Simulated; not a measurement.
# Al3Er2Si2, a composed functional: a self-consistent calculation at fixed positions

Program: an electronic-structure code (development build), plane waves with its own PAW datasets. The cell matches entry 1535325 of the Crystallography Open Database, at 1.027 times its volume per atom.

## Input

Lengths are in Å, energies in eV and positions fractional. Keys for the starting density, mixing and convergence are left out.

```yaml
crystal:
  lattice:
    - [0.0, 4.037074, 0.0]
    - [5.067051, -2.018537, 0.0]
    - [1.222089, 0.0, -6.487599]
  atoms:
    - { symbol: Al, position: [0.3052, 0.6104, 0.8659] }
    - { symbol: Al, position: [0.6948, 0.3896, 0.1341] }
    - { symbol: Er, position: [0.61937, 0.23874, 0.67742] }
    - { symbol: Er, position: [0.38063, 0.76126, 0.32258] }
    - { symbol: Si, position: [0.0936, 0.1872, 0.3617] }
    - { symbol: Si, position: [0.9064, 0.8128, 0.6383] }
    - { symbol: Al, position: [0.0, 0.0, 0.0] }
kpoints:
  mp_grid: { grid: [5, 4, 3], shift: [0.0, 0.0, 0.5] }
magnetization:
  spin_polarized: false
scf:
  occupations: { method: fermi_dirac }
  lower_state_search: "off"
hamiltonian:
  pseudopotentials: { kind: paw }
  xc:
    exchange: { pbe: { weight: 1.0, kappa: 0.703, mu: 0.2595 } }
    correlation: pbesol
basis:
  ecutwfc: 420
```

## Result

- Free energy: -27213.3626 eV per cell, -3887.6232 eV per atom (its zero depends on the PAW datasets)
- Energy extrapolated to zero smearing: -27212.8170 eV per cell
- Valence electrons: 61
- k-points at the start of the run: 31
- Spin: not polarised

Electrons near each atom are the smooth valence density's integral over a sphere (radii in Å: Al 1.40, Er 1.40, Si 1.40). The spheres may overlap, only waves up to 11 Å⁻¹ are summed, and the values aren't ionic charges.

| Atom | Electrons |
|---|---|
| Al 1 | 2.11 |
| Al 2 | 2.11 |
| Er 3 | 20.13 |
| Er 4 | 20.13 |
| Si 5 | 3.54 |
| Si 6 | 3.54 |
| Al 7 | 2.07 |

Long-wave Fourier components of the smooth valence density, as its integral over the cell times exp(-iG·r), in electrons:

| h k l | d, Å | Re | Im |
|---|---|---|---|
| 0 0 1 | 6.488 | -16.4 | 0.00 |
| 0 1 0 | 4.979 | 3.69 | 0.00 |
| 0 1 1 | 4.359 | 24.9 | 0.00 |
| 1 0 0 | 3.741 | -20.8 | 0.00 |
| 1 -1 0 | 3.741 | -20.8 | 0.00 |
| 0 1 -1 | 3.638 | -27.7 | 0.00 |
| 1 0 1 | 3.343 | -10.3 | 0.00 |
| 1 -1 -1 | 3.343 | -10.3 | 0.00 |
| 0 0 2 | 3.244 | -18.6 | 0.00 |
| 1 0 -1 | 3.148 | 27.1 | 0.00 |
| 1 -1 1 | 3.148 | 27.2 | 0.00 |
| 0 1 2 | 2.982 | -22.2 | 0.00 |
| 1 1 0 | 2.564 | 16.5 | 0.00 |
| 1 -2 0 | 2.564 | 16.5 | 0.00 |

This state isn't known to be the ground state.
